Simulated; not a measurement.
# As2Hg2Nb2, PBE: a self-consistent calculation at fixed positions

Program: an electronic-structure code (development build), plane waves with its own PAW datasets. The cell is a known structure type with other elements put in, then strained and with its atoms displaced. It was generated, and needn't be a real material.

## Input

Lengths are in Å, energies in eV and positions fractional. Keys for the starting density, mixing and convergence are left out.

```yaml
crystal:
  lattice:
    - [4.315242, 0.000898, 0.014178]
    - [0.000898, 4.293491, -0.000795]
    - [0.023764, -0.001332, 7.216405]
  atoms:
    - { symbol: As, position: [0.224343, 0.267809, 0.204015] }
    - { symbol: As, position: [0.73503, 0.775515, 0.741328] }
    - { symbol: Hg, position: [0.7177, 0.194351, 0.990773] }
    - { symbol: Hg, position: [0.259924, 0.750039, 0.001562] }
    - { symbol: Nb, position: [0.228456, 0.221963, 0.576925] }
    - { symbol: Nb, position: [0.777124, 0.773375, 0.382621] }
kpoints:
  mp_grid: { grid: [4, 4, 3], shift: [0.5, 0.5, 0.5] }
magnetization:
  spin_polarized: false
scf:
  occupations: { method: fermi_dirac }
  lower_state_search: "off"
hamiltonian:
  pseudopotentials: { kind: paw }
  xc: pbe
basis:
  ecutwfc: 420
```

## Result

- Free energy: -46439.3391 eV per cell, -7739.8898 eV per atom (its zero depends on the PAW datasets)
- Energy extrapolated to zero smearing: -46439.2429 eV per cell
- Valence electrons: 96
- k-points at the start of the run: 24
- Spin: not polarised

Electrons near each atom are the smooth valence density's integral over a sphere (radii in Å: As 1.40, Hg 1.40, Nb 1.40). The spheres may overlap, only waves up to 11 Å⁻¹ are summed, and the values aren't ionic charges.

| Atom | Electrons |
|---|---|
| As 1 | 14.19 |
| As 2 | 14.09 |
| Hg 3 | 18.78 |
| Hg 4 | 18.76 |
| Nb 5 | 10.96 |
| Nb 6 | 11.02 |

Long-wave Fourier components of the smooth valence density, as its integral over the cell times exp(-iG·r), in electrons:

| h k l | d, Å | Re | Im |
|---|---|---|---|
| 0 0 1 | 7.216 | 21.0 | -0.94 |
| 1 0 0 | 4.315 | -0.47 | -0.21 |
| 0 1 0 | 4.293 | 8.94 | 0.94 |
| 1 0 1 | 3.714 | -19.2 | -6.29 |
| 1 0 -1 | 3.693 | 8.54 | 0.50 |
| 0 1 -1 | 3.690 | 14.2 | -4.93 |
| 0 1 1 | 3.689 | -9.68 | 1.35 |
| 0 0 2 | 3.608 | 13.6 | -4.44 |
| 1 1 0 | 3.044 | -9.78 | 6.06 |
| 1 -1 0 | 3.043 | 8.03 | 7.44 |
| 1 1 1 | 2.809 | 29.9 | 6.85 |
| 1 -1 1 | 2.809 | -31.4 | 1.96 |
| 1 1 -1 | 2.800 | 28.3 | 4.19 |
| 1 -1 -1 | 2.799 | -31.3 | 4.83 |

This state isn't known to be the ground state.
